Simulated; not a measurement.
# Se4Cd2, a composed functional: a self-consistent calculation at fixed positions

Program: an electronic-structure code (development build), plane waves with its own PAW datasets. The cell is a known structure type with other elements put in, then strained and with its atoms displaced. It was generated, and needn't be a real material.

## Input

Lengths are in Å, energies in eV and positions fractional. Keys for the starting density, mixing and convergence are left out.

```yaml
crystal:
  lattice:
    - [4.01984, -0.006563, -0.001028]
    - [-0.006563, 4.048988, 0.00723]
    - [-0.002097, 0.01475, 8.241586]
  atoms:
    - { symbol: Se, position: [0.978414, 0.027702, 0.998721] }
    - { symbol: Se, position: [0.522441, 0.533674, 0.994432] }
    - { symbol: Se, position: [0.499311, 0.997689, 0.633943] }
    - { symbol: Se, position: [0.96787, 0.481756, 0.36687] }
    - { symbol: Cd, position: [0.535499, 0.012569, 0.252828] }
    - { symbol: Cd, position: [0.984528, 0.509509, 0.730445] }
kpoints:
  mp_grid: { grid: [5, 5, 3], shift: [0.0, 0.0, 0.5] }
magnetization:
  spin_polarized: false
scf:
  occupations: { method: methfessel_paxton, width: 0.0139 }
  lower_state_search: "off"
hamiltonian:
  pseudopotentials: { kind: paw }
  xc:
    exchange: { pbe: { weight: 1.0, kappa: 0.675, mu: 0.2435 } }
    correlation: lyp
basis:
  ecutwfc: 420
```

## Result

- Free energy: -38445.9388 eV per cell, -6407.6565 eV per atom (its zero depends on the PAW datasets)
- Energy extrapolated to zero smearing: -38445.9388 eV per cell
- Valence electrons: 104
- k-points at the start of the run: 38
- Spin: not polarised

Electrons near each atom are the smooth valence density's integral over a sphere (radii in Å: Se 1.40, Cd 1.40). The spheres may overlap, only waves up to 11 Å⁻¹ are summed, and the values aren't ionic charges.

| Atom | Electrons |
|---|---|
| Se 1 | 14.91 |
| Se 2 | 14.90 |
| Se 3 | 14.84 |
| Se 4 | 14.86 |
| Cd 5 | 18.63 |
| Cd 6 | 18.57 |

Long-wave Fourier components of the smooth valence density, as its integral over the cell times exp(-iG·r), in electrons:

| h k l | d, Å | Re | Im |
|---|---|---|---|
| 0 0 1 | 8.242 | 7.22 | 0.56 |
| 0 0 2 | 4.121 | -8.54 | -2.18 |
| 0 1 0 | 4.049 | 0.16 | -1.11 |
| 1 0 0 | 4.020 | 0.07 | 11.0 |
| 0 1 1 | 3.639 | -1.66 | -10.9 |
| 0 1 -1 | 3.629 | 4.98 | 13.2 |
| 1 0 -1 | 3.614 | -5.08 | -9.67 |
| 1 0 1 | 3.612 | 2.22 | 12.7 |
| 0 1 2 | 2.893 | 1.10 | -17.2 |
| 0 1 -2 | 2.883 | -1.86 | 18.8 |
| 1 0 -2 | 2.878 | 2.38 | -18.2 |
| 1 0 2 | 2.877 | -1.81 | 15.2 |
| 1 -1 0 | 2.857 | -26.0 | 3.01 |
| 1 1 0 | 2.848 | -25.3 | -4.13 |

This state isn't known to be the ground state.
